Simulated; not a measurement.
# Si2Ni2Pr, r2SCAN: a self-consistent calculation at fixed positions

Program: an electronic-structure code (development build), plane waves with its own PAW datasets. The cell is strained, with displaced atoms. It was generated, and needn't be a real material.

## Input

Lengths are in Å, energies in eV and positions fractional. Keys for the starting density, mixing and convergence are left out.

```yaml
crystal:
  lattice:
    - [0.007525, 3.980797, 0.038113]
    - [4.030424, 0.007525, -0.042481]
    - [2.069496, 1.948834, -4.797371]
  atoms:
    - { symbol: Si, position: [0.354198, 0.358942, 0.223585] }
    - { symbol: Si, position: [0.650856, 0.611386, 0.745541] }
    - { symbol: Ni, position: [0.211618, 0.68656, 0.515195] }
    - { symbol: Ni, position: [0.777198, 0.259402, 0.489461] }
    - { symbol: Pr, position: [0.009824, 0.944119, 0.022634] }
kpoints:
  mp_grid: { grid: [5, 5, 4], shift: [0.5, 0.5, 0.5] }
magnetization:
  spin_polarized: true
scf:
  occupations: { method: fermi_dirac }
hamiltonian:
  pseudopotentials: { kind: paw }
  xc: r2scan
basis:
  ecutwfc: 500
```

## Result

- Free energy: -19920.6820 eV per cell, -3984.1364 eV per atom (its zero depends on the PAW datasets)
- Energy extrapolated to zero smearing: -19920.6187 eV per cell
- Valence electrons: 57
- k-points at the start of the run: 50
- Spin: collinear
- Total spin moment of the cell: about 2.1 μB

Electrons near each atom are the smooth valence density's integral over a sphere (radii in Å: Si 1.40, Ni 1.38, Pr 1.40). The spheres may overlap, only waves up to 11 Å⁻¹ are summed, and the values aren't ionic charges. The spin moments are the program's own, from other spheres that don't overlap.

| Atom | Electrons | Spin moment, μB |
|---|---|---|
| Si 1 | 3.81 | -0.01 |
| Si 2 | 3.90 | -0.01 |
| Ni 3 | 17.99 | 0.01 |
| Ni 4 | 17.98 | 0.01 |
| Pr 5 | 10.53 | 1.96 |

Long-wave Fourier components of the smooth valence density, as its integral over the cell times exp(-iG·r), in electrons:

| h k l | d, Å | Re | Im |
|---|---|---|---|
| 0 0 1 | 4.794 | -22.6 | -0.79 |
| 0 1 1 | 3.743 | 8.86 | 1.70 |
| 1 0 0 | 3.701 | 11.3 | -0.21 |
| 0 1 0 | 3.687 | -2.37 | 1.13 |
| 1 0 1 | 3.651 | 0.36 | -1.78 |
| 1 1 1 | 2.837 | -17.6 | -3.66 |
| 1 -1 0 | 2.826 | -19.8 | 1.32 |
| 0 1 2 | 2.530 | 3.21 | 0.24 |
| 1 0 -1 | 2.515 | -2.06 | -0.12 |
| 0 1 -1 | 2.479 | 11.6 | 3.28 |
| 1 0 2 | 2.469 | 5.28 | -1.27 |
| 1 -1 -1 | 2.465 | 28.0 | -3.96 |
| 1 1 2 | 2.443 | 27.2 | 4.20 |
| 1 1 0 | 2.441 | 25.1 | 5.58 |

This state isn't known to be the ground state. An open f shell has many self-consistent states, and a run often ends in a higher one.
